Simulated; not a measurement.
# Zr4Mn8, r2SCAN: a self-consistent calculation at fixed positions

Program: an electronic-structure code (development build), plane waves with its own PAW datasets. The cell is a known structure type with other elements put in, at an estimated volume. It was generated, and needn't be a real material.

## Input

Lengths are in Å, energies in eV and positions fractional. Keys for the starting density, mixing and convergence are left out.

```yaml
crystal:
  lattice:
    - [4.901465, 0.0, 0.0]
    - [-2.450733, 4.244796, 0.0]
    - [0.0, 0.0, 8.059206]
  atoms:
    - { symbol: Zr, position: [0.3333, 0.6667, 0.063] }
    - { symbol: Zr, position: [0.6666, 0.3333, 0.563] }
    - { symbol: Zr, position: [0.3333, 0.6667, 0.437] }
    - { symbol: Zr, position: [0.6667, 0.3334, 0.937] }
    - { symbol: Mn, position: [0.833, 0.666, 0.25] }
    - { symbol: Mn, position: [0.167, 0.833, 0.75] }
    - { symbol: Mn, position: [0.334, 0.167, 0.25] }
    - { symbol: Mn, position: [0.167, 0.334, 0.75] }
    - { symbol: Mn, position: [0.833, 0.167, 0.25] }
    - { symbol: Mn, position: [0.666, 0.833, 0.75] }
    - { symbol: Mn, position: [0.0, 0.0, 0.0] }
    - { symbol: Mn, position: [0.0, 0.0, 0.5] }
kpoints:
  mp_grid: { grid: [4, 4, 3], shift: [0.0, 0.0, 0.5] }
magnetization:
  spin_polarized: false
scf:
  occupations: { method: fermi_dirac, width: 0.0281 }
  lower_state_search: "off"
hamiltonian:
  pseudopotentials: { kind: paw }
  xc: r2scan
basis:
  ecutwfc: 500
```

## Result

- Free energy: -48010.4637 eV per cell, -4000.8720 eV per atom (its zero depends on the PAW datasets)
- Energy extrapolated to zero smearing: -48010.4443 eV per cell
- Valence electrons: 168
- k-points at the start of the run: 17
- Spin: not polarised

Electrons near each atom are the smooth valence density's integral over a sphere (radii in Å: Zr 1.40, Mn 1.40). The spheres may overlap, only waves up to 11 Å⁻¹ are summed, and the values aren't ionic charges.

| Atom | Electrons |
|---|---|
| Zr 1 | 10.21 |
| Zr 2 | 10.21 |
| Zr 3 | 10.21 |
| Zr 4 | 10.21 |
| Mn 5 | 15.07 |
| Mn 6 | 15.08 |
| Mn 7 | 15.07 |
| Mn 8 | 15.07 |
| Mn 9 | 15.08 |
| Mn 10 | 15.07 |
| Mn 11 | 15.07 |
| Mn 12 | 15.07 |

Long-wave Fourier components of the smooth valence density, as its integral over the cell times exp(-iG·r), in electrons:

| h k l | d, Å | Re | Im |
|---|---|---|---|
| 0 1 0 | 4.245 | 20.5 | 0.00 |
| 1 0 0 | 4.245 | 20.5 | 0.00 |
| 1 -1 0 | 4.245 | 20.5 | -0.01 |
| 0 0 2 | 4.030 | -26.3 | 0.00 |
| 0 1 1 | 3.756 | -10.5 | 0.00 |
| 0 1 -1 | 3.756 | 10.5 | 0.00 |
| 1 0 1 | 3.756 | 10.5 | 0.00 |
| 1 0 -1 | 3.756 | -10.5 | 0.00 |
| 1 -1 1 | 3.756 | -10.5 | 0.00 |
| 1 -1 -1 | 3.756 | 10.5 | 0.00 |
| 0 1 2 | 2.922 | 2.42 | 0.00 |
| 0 1 -2 | 2.922 | 2.42 | 0.00 |
| 1 0 2 | 2.922 | 2.42 | 0.00 |
| 1 0 -2 | 2.922 | 2.42 | 0.00 |

This state isn't known to be the ground state.
